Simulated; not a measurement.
# SnCsCl3, PBE0: a self-consistent calculation at fixed positions

Program: an electronic-structure code (development build), plane waves with its own PAW datasets. The cell is strained, with displaced atoms. It was generated, and needn't be a real material.

## Input

Lengths are in Å, energies in eV and positions fractional. Keys for the starting density, mixing and convergence are left out.

```yaml
crystal:
  lattice:
    - [5.783815, -0.046219, 0.173927]
    - [-0.046219, 5.585651, -0.057258]
    - [0.173927, -0.057258, 5.538167]
  atoms:
    - { symbol: Sn, position: [0.516125, 0.507528, 0.511241] }
    - { symbol: Cs, position: [0.995156, 0.024687, 0.021717] }
    - { symbol: Cl, position: [0.508114, 0.479929, 0.994574] }
    - { symbol: Cl, position: [0.989006, 0.524308, 0.519265] }
    - { symbol: Cl, position: [0.51016, 0.00193, 0.503417] }
kpoints:
  mp_grid: { grid: [2, 2, 2], shift: [0, 0, 0] }
magnetization:
  spin_polarized: false
scf:
  occupations: { method: methfessel_paxton, width: 0.1048 }
hamiltonian:
  pseudopotentials: { kind: paw }
  xc: pbe0
basis:
  ecutwfc: 420
```

## Result

The hybrid ran on the mesh above. Its free energy and density were then corrected to a 3×3×3 mesh, by adding the change that a PBE run showed between the two meshes.

- Free energy: -14950.5744 eV per cell, -2990.1149 eV per atom (its zero depends on the PAW datasets)
- Valence electrons: 44
- k-points at the start of the run: 8
- Spin: not polarised

Electrons near each atom are the smooth valence density's integral over a sphere (radii in Å: Sn 1.40, Cs 1.40, Cl 1.28). The spheres may overlap, only waves up to 11 Å⁻¹ are summed, and the values aren't ionic charges.

| Atom | Electrons |
|---|---|
| Sn 1 | 11.92 |
| Cs 2 | 6.67 |
| Cl 3 | 6.23 |
| Cl 4 | 6.21 |
| Cl 5 | 6.23 |

Long-wave Fourier components of the smooth valence density, as the integral over the cell of the density times exp(-iG·r), in electrons:

| h k l | d, Å | Re | Im |
|---|---|---|---|
| 1 0 0 | 5.775 | -11.0 | 2.44 |
| 0 1 0 | 5.584 | -11.0 | -0.34 |
| 0 0 1 | 5.530 | -11.0 | 0.98 |
| 1 0 1 | 4.122 | 9.59 | -2.27 |
| 1 -1 0 | 4.045 | 9.61 | -1.34 |
| 1 1 0 | 3.984 | 9.42 | -0.87 |
| 0 1 -1 | 3.969 | 9.54 | -0.51 |
| 0 1 1 | 3.891 | 9.05 | -4.30 |
| 1 0 -1 | 3.877 | 9.42 | -0.24 |
| 1 -1 1 | 3.358 | 7.17 | 0.79 |
| 1 1 1 | 3.276 | 6.78 | 0.19 |
| 1 1 -1 | 3.190 | 6.43 | 0.79 |
| 1 -1 -1 | 3.179 | 5.87 | 1.28 |
| 2 0 0 | 2.888 | 20.4 | -1.65 |

This state isn't known to be the ground state.
